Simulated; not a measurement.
# Sn2Rh2S2, r2SCAN: a self-consistent calculation at fixed positions

Program: an electronic-structure code (development build), plane waves with its own PAW datasets. The cell is a known structure type with other elements put in, at an estimated volume. It was generated, and needn't be a real material.

## Input

Lengths are in Å, energies in eV and positions fractional. Keys for the starting density, mixing and convergence are left out.

```yaml
crystal:
  lattice:
    - [3.672429, 0.0, 0.0]
    - [0.0, 3.672429, 0.0]
    - [0.0, 0.0, 8.077308]
  atoms:
    - { symbol: Sn, position: [0.0, 0.0, 0.0] }
    - { symbol: Sn, position: [0.5, 0.5, 0.0] }
    - { symbol: Rh, position: [0.0, 0.5, 0.275] }
    - { symbol: Rh, position: [0.5, 0.0, 0.725] }
    - { symbol: S, position: [0.0, 0.5, 0.617] }
    - { symbol: S, position: [0.5, 0.0, 0.383] }
kpoints:
  mp_grid: { grid: [5, 5, 3], shift: [0.0, 0.0, 0.0] }
magnetization:
  spin_polarized: false
scf:
  occupations: { method: fermi_dirac }
  lower_state_search: "off"
hamiltonian:
  pseudopotentials: { kind: paw }
  xc: r2scan
basis:
  ecutwfc: 500
```

## Result

- Free energy: -26716.4459 eV per cell, -4452.7410 eV per atom (its zero depends on the PAW datasets)
- Energy extrapolated to zero smearing: -26716.3662 eV per cell
- Valence electrons: 74
- k-points at the start of the run: 12
- Spin: not polarised

Electrons near each atom are the smooth valence density's integral over a sphere (radii in Å: Sn 1.40, Rh 1.40, S 1.32). The spheres may overlap, only waves up to 11 Å⁻¹ are summed, and the values aren't ionic charges.

| Atom | Electrons |
|---|---|
| Sn 1 | 12.70 |
| Sn 2 | 12.70 |
| Rh 3 | 16.04 |
| Rh 4 | 16.04 |
| S 5 | 5.08 |
| S 6 | 5.08 |

Long-wave Fourier components of the smooth valence density, as its integral over the cell times exp(-iG·r), in electrons:

| h k l | d, Å | Re | Im |
|---|---|---|---|
| 0 0 1 | 8.077 | 12.6 | 0.00 |
| 0 0 2 | 4.039 | -3.94 | 0.00 |
| 0 1 1 | 3.343 | 0.00 | 18.9 |
| 0 1 -1 | 3.343 | 0.00 | -18.9 |
| 1 0 1 | 3.343 | 0.00 | -18.9 |
| 1 0 -1 | 3.343 | 0.00 | 18.9 |
| 0 1 2 | 2.717 | 0.00 | -1.72 |
| 0 1 -2 | 2.717 | 0.00 | 1.72 |
| 1 0 2 | 2.717 | 0.00 | 1.72 |
| 1 0 -2 | 2.717 | 0.00 | -1.72 |
| 0 0 3 | 2.692 | 25.9 | 0.00 |
| 1 1 0 | 2.597 | -8.26 | 0.00 |
| 1 -1 0 | 2.597 | -8.26 | 0.00 |
| 1 1 1 | 2.472 | 18.7 | 0.00 |

This state isn't known to be the ground state.
